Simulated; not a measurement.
# Na2Sb2O6, r2SCAN with spin-orbit coupling: a self-consistent calculation at fixed positions

Program: an electronic-structure code (development build), plane waves with its own PAW datasets. The cell is strained, with displaced atoms. It was generated, and needn't be a real material.

## Input

Lengths are in Å, energies in eV and positions fractional. Keys for the starting density, mixing and convergence are left out.

```yaml
crystal:
  lattice:
    - [2.638879, 4.727418, 0.038305]
    - [-2.72672, 4.778133, 0.006917]
    - [0.060726, -3.142357, 5.294504]
  atoms:
    - { symbol: Na, position: [0.593205, 0.65042, 0.867685] }
    - { symbol: Na, position: [0.374031, 0.401266, 0.084497] }
    - { symbol: Sb, position: [0.84502, 0.823582, 0.506256] }
    - { symbol: Sb, position: [0.219137, 0.127154, 0.500682] }
    - { symbol: O, position: [0.789218, 0.045104, 0.265688] }
    - { symbol: O, position: [0.454691, 0.853722, 0.326346] }
    - { symbol: O, position: [0.060328, 0.438209, 0.30123] }
    - { symbol: O, position: [0.217958, 0.91222, 0.726983] }
    - { symbol: O, position: [0.583802, 0.230719, 0.742188] }
    - { symbol: O, position: [0.94402, 0.573604, 0.707142] }
kpoints:
  mp_grid: { grid: [4, 4, 4], shift: [0.0, 0.0, 0.5] }
magnetization:
  noncollinear: true
  spin_orbit: true
scf:
  occupations: { method: gaussian, width: 0.0168 }
hamiltonian:
  pseudopotentials: { kind: paw_fr }
  xc: r2scan
basis:
  ecutwfc: 500
```

## Result

- Free energy: -19363.0692 eV per cell, -1936.3069 eV per atom (its zero depends on the PAW datasets)
- Energy extrapolated to zero smearing: -19363.0692 eV per cell
- Valence electrons: 84
- k-points at the start of the run: 32
- Spin: spinor wavefunctions, with every site's spin moment under 0.01 μB

Electrons near each atom are the smooth valence density's integral over a sphere (radii in Å: Na 1.40, Sb 1.40, O 0.95). The spheres may overlap, only waves up to 11 Å⁻¹ are summed, and the values aren't ionic charges.

| Atom | Electrons |
|---|---|
| Na 1 | 8.86 |
| Na 2 | 8.32 |
| Sb 3 | 13.86 |
| Sb 4 | 13.94 |
| O 5 | 5.59 |
| O 6 | 6.09 |
| O 7 | 5.74 |
| O 8 | 5.70 |
| O 9 | 5.69 |
| O 10 | 5.71 |

Long-wave Fourier components of the smooth valence density, as the integral over the cell of the density times exp(-iG·r), in electrons:

| h k l | d, Å | Re | Im |
|---|---|---|---|
| 0 0 1 | 5.309 | -19.2 | 3.11 |
| 1 1 -1 | 4.541 | 8.52 | -1.29 |
| 0 1 0 | 4.510 | 5.91 | 4.24 |
| 1 0 0 | 4.468 | -0.55 | -1.83 |
| 1 1 0 | 4.098 | -13.7 | 1.67 |
| 0 1 -1 | 4.064 | -13.5 | -0.80 |
| 1 0 -1 | 3.980 | -13.7 | 2.69 |
| 1 0 1 | 3.043 | -18.0 | -1.15 |
| 1 1 -2 | 3.037 | -22.7 | 4.14 |
| 0 1 1 | 3.032 | -23.0 | -5.22 |
| 1 2 -1 | 2.751 | 17.7 | -3.60 |
| 2 1 -1 | 2.706 | 15.4 | -3.33 |
| 1 -1 0 | 2.682 | 13.3 | -2.85 |
| 1 1 1 | 2.658 | 18.2 | 5.49 |

This state isn't known to be the ground state.
